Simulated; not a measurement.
# Li2F8P2Ni2, PBE +U: a self-consistent calculation at fixed positions

Program: an electronic-structure code (development build), plane waves with its own PAW datasets. The cell is a known structure type with other elements put in, at an estimated volume. It was generated, and needn't be a real material.

## Input

Lengths are in Å, energies in eV and positions fractional. Keys for the starting density, mixing and convergence are left out.

```yaml
crystal:
  lattice:
    - [2.831919, 4.295554, 0.0]
    - [2.831919, -4.295554, 0.0]
    - [0.0, 0.0, -6.473669]
  atoms:
    - { symbol: Li, position: [0.675, 0.325, 0.75] }
    - { symbol: Li, position: [0.325, 0.675, 0.25] }
    - { symbol: F, position: [0.246, 0.754, 0.956] }
    - { symbol: F, position: [0.754, 0.246, 0.456] }
    - { symbol: F, position: [0.754, 0.246, 0.044] }
    - { symbol: F, position: [0.246, 0.754, 0.544] }
    - { symbol: P, position: [0.3504, 0.6496, 0.75] }
    - { symbol: P, position: [0.6496, 0.3504, 0.25] }
    - { symbol: F, position: [0.693, 0.761, 0.75] }
    - { symbol: F, position: [0.307, 0.239, 0.25] }
    - { symbol: F, position: [0.761, 0.693, 0.25] }
    - { symbol: F, position: [0.239, 0.307, 0.75] }
    - { symbol: Ni, position: [0.0, 0.0, 0.0] }
    - { symbol: Ni, position: [0.0, 0.0, 0.5] }
kpoints:
  mp_grid: { grid: [4, 4, 3], shift: [0.0, 0.0, 0.5] }
magnetization:
  spin_polarized: false
scf:
  occupations: { method: fermi_dirac }
  lower_state_search: "off"
hamiltonian:
  pseudopotentials: { kind: paw }
  xc: pbe
  hubbard: { projectors: atomic, sites: [{ species: Ni, l: d, u_eff: 2.45 }] }
basis:
  ecutwfc: 420
```

## Result

- Free energy: -20051.2804 eV per cell, -1432.2343 eV per atom (its zero depends on the PAW datasets)
- Energy extrapolated to zero smearing: -20051.2416 eV per cell
- Valence electrons: 108
- k-points at the start of the run: 14
- Spin: not polarised

Electrons near each atom are the smooth valence density's integral over a sphere (radii in Å: Li 1.40, F 0.96, P 1.39, Ni 1.38). The spheres may overlap, only waves up to 11 Å⁻¹ are summed, and the values aren't ionic charges.

| Atom | Electrons |
|---|---|
| Li 1 | 2.87 |
| Li 2 | 2.87 |
| F 3 | 6.84 |
| F 4 | 6.84 |
| F 5 | 6.84 |
| F 6 | 6.84 |
| P 7 | 8.63 |
| P 8 | 8.63 |
| F 9 | 6.81 |
| F 10 | 6.81 |
| F 11 | 6.81 |
| F 12 | 6.81 |
| Ni 13 | 17.48 |
| Ni 14 | 17.48 |

Eigenvalues of the Hubbard occupation matrices (for one spin):

- Ni 13 3d: 0.86 0.91 0.97 0.97 0.98
- Ni 14 3d: 0.86 0.91 0.97 0.97 0.98

Long-wave Fourier components of the smooth valence density, as its integral over the cell times exp(-iG·r), in electrons:

| h k l | d, Å | Re | Im |
|---|---|---|---|
| 0 1 0 | 4.729 | 23.5 | 0.00 |
| 1 0 0 | 4.729 | 23.5 | 0.00 |
| 1 -1 0 | 4.296 | 24.9 | 0.00 |
| 0 1 1 | 3.818 | -7.48 | 0.00 |
| 0 1 -1 | 3.818 | 7.48 | 0.00 |
| 1 0 1 | 3.818 | 7.48 | 0.00 |
| 1 0 -1 | 3.818 | -7.48 | 0.00 |
| 1 -1 1 | 3.579 | -10.3 | 0.00 |
| 1 -1 -1 | 3.579 | 10.3 | 0.00 |
| 0 0 2 | 3.237 | 17.8 | 0.00 |
| 1 1 0 | 2.832 | 33.9 | 0.00 |
| 0 1 2 | 2.671 | 32.2 | 0.00 |
| 0 1 -2 | 2.671 | 32.2 | 0.00 |
| 1 0 2 | 2.671 | 32.2 | 0.00 |

This state isn't known to be the ground state.
